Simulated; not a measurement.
# Sb2Ba2Ag2, PBE: a self-consistent calculation at fixed positions

Program: an electronic-structure code (development build), plane waves with its own PAW datasets. The cell is a known structure type with other elements put in, at an estimated volume. It was generated, and needn't be a real material.

## Input

Lengths are in Å, energies in eV and positions fractional. Keys for the starting density, mixing and convergence are left out.

```yaml
crystal:
  lattice:
    - [2.440391, 4.226878, 0.0]
    - [-2.440391, 4.226878, 0.0]
    - [0.0, 0.0, 9.012647]
  atoms:
    - { symbol: Sb, position: [0.3333, 0.3334, 0.75] }
    - { symbol: Sb, position: [0.6666, 0.6667, 0.25] }
    - { symbol: Ba, position: [0.3333, 0.3334, 0.25] }
    - { symbol: Ba, position: [0.6666, 0.6667, 0.75] }
    - { symbol: Ag, position: [0.0, 0.0, 0.0] }
    - { symbol: Ag, position: [0.0, 0.0, 0.5] }
kpoints:
  mp_grid: { grid: [4, 4, 2], shift: [0.0, 0.0, 0.5] }
magnetization:
  spin_polarized: false
scf:
  occupations: { method: fermi_dirac, width: 0.0277 }
  lower_state_search: "off"
hamiltonian:
  pseudopotentials: { kind: paw }
  xc: pbe
basis:
  ecutwfc: 420
```

## Result

- Free energy: -40046.5507 eV per cell, -6674.4251 eV per atom (its zero depends on the PAW datasets)
- Energy extrapolated to zero smearing: -40046.5413 eV per cell
- Valence electrons: 88
- k-points at the start of the run: 7
- Spin: not polarised

Electrons near each atom are the smooth valence density's integral over a sphere (radii in Å: Sb 1.40, Ba 1.40, Ag 1.40). The spheres may overlap, only waves up to 11 Å⁻¹ are summed, and the values aren't ionic charges.

| Atom | Electrons |
|---|---|
| Sb 1 | 13.30 |
| Sb 2 | 13.30 |
| Ba 3 | 7.61 |
| Ba 4 | 7.61 |
| Ag 5 | 17.88 |
| Ag 6 | 17.88 |

Long-wave Fourier components of the smooth valence density, as its integral over the cell times exp(-iG·r), in electrons:

| h k l | d, Å | Re | Im |
|---|---|---|---|
| 0 0 2 | 4.506 | -3.93 | 0.00 |
| 0 1 0 | 4.227 | 13.9 | 0.01 |
| 1 0 0 | 4.227 | 13.9 | -0.01 |
| 1 1 0 | 4.227 | 13.9 | 0.00 |
| 0 1 1 | 3.827 | 9.86 | 0.00 |
| 0 1 -1 | 3.827 | -9.86 | 0.00 |
| 1 0 1 | 3.827 | 9.86 | 0.00 |
| 1 0 -1 | 3.827 | -9.86 | 0.00 |
| 1 1 1 | 3.827 | -9.86 | 0.00 |
| 1 1 -1 | 3.827 | 9.86 | 0.00 |
| 0 1 2 | 3.083 | 38.5 | 0.00 |
| 0 1 -2 | 3.083 | 38.5 | 0.00 |
| 1 0 2 | 3.083 | 38.5 | 0.00 |
| 1 0 -2 | 3.083 | 38.5 | 0.00 |

This state isn't known to be the ground state.
